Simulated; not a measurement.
# Ba2Br2F2, HSE06: a self-consistent calculation at fixed positions

Program: an electronic-structure code (development build), plane waves with its own PAW datasets. The cell is strained, with displaced atoms. It was generated, and needn't be a real material.

## Input

Lengths are in Å, energies in eV and positions fractional. Keys for the starting density, mixing and convergence are left out.

```yaml
crystal:
  lattice:
    - [4.486565, 0.001904, 0.008459]
    - [0.001904, 4.488534, -0.013371]
    - [0.013962, -0.02207, 7.371872]
  atoms:
    - { symbol: Ba, position: [0.236847, 0.293802, 0.213284] }
    - { symbol: Ba, position: [0.78143, 0.731401, 0.793713] }
    - { symbol: Br, position: [0.266015, 0.271612, 0.667223] }
    - { symbol: Br, position: [0.706299, 0.749386, 0.360883] }
    - { symbol: F, position: [0.776632, 0.250016, 0.987695] }
    - { symbol: F, position: [0.212853, 0.747908, 0.99715] }
kpoints:
  mp_grid: { grid: [2, 2, 1], shift: [0, 0, 0] }
magnetization:
  spin_polarized: false
scf:
  occupations: { method: methfessel_paxton, width: 0.1886 }
hamiltonian:
  pseudopotentials: { kind: paw }
  xc: hse06
basis:
  ecutwfc: 420
```

## Result

The hybrid ran on the mesh above. Its free energy and density were then corrected to a 4×4×3 mesh, by adding the change that a PBE run showed between the two meshes.

- Free energy: -19108.4140 eV per cell, -3184.7357 eV per atom (its zero depends on the PAW datasets)
- Valence electrons: 48
- k-points at the start of the run: 4
- Spin: not polarised

Electrons near each atom are the smooth valence density's integral over a sphere (radii in Å: Ba 1.40, Br 1.40, F 0.96). The spheres may overlap, only waves up to 11 Å⁻¹ are summed, and the values aren't ionic charges.

| Atom | Electrons |
|---|---|
| Ba 1 | 7.32 |
| Ba 2 | 7.37 |
| Br 3 | 6.18 |
| Br 4 | 6.18 |
| F 5 | 6.74 |
| F 6 | 6.75 |

Long-wave Fourier components of the smooth valence density, as its integral over the cell times exp(-iG·r), in electrons:

| h k l | d, Å | Re | Im |
|---|---|---|---|
| 0 0 1 | 7.372 | 10.7 | 1.24 |
| 0 1 0 | 4.489 | -3.04 | 0.23 |
| 1 0 0 | 4.487 | 2.39 | -0.14 |
| 0 1 -1 | 3.844 | 1.98 | -0.62 |
| 1 0 1 | 3.839 | 0.62 | 0.92 |
| 1 0 -1 | 3.826 | 6.91 | -1.38 |
| 0 1 1 | 3.824 | -2.43 | -0.08 |
| 0 0 2 | 3.686 | 1.20 | 1.99 |
| 1 1 0 | 3.175 | -2.53 | 1.34 |
| 1 -1 0 | 3.172 | 2.24 | 0.84 |
| 1 -1 1 | 2.921 | -9.84 | -0.96 |
| 1 1 -1 | 2.917 | 12.9 | 0.62 |
| 1 1 1 | 2.914 | 11.4 | 1.01 |
| 1 -1 -1 | 2.906 | -14.8 | -0.67 |

This state isn't known to be the ground state.
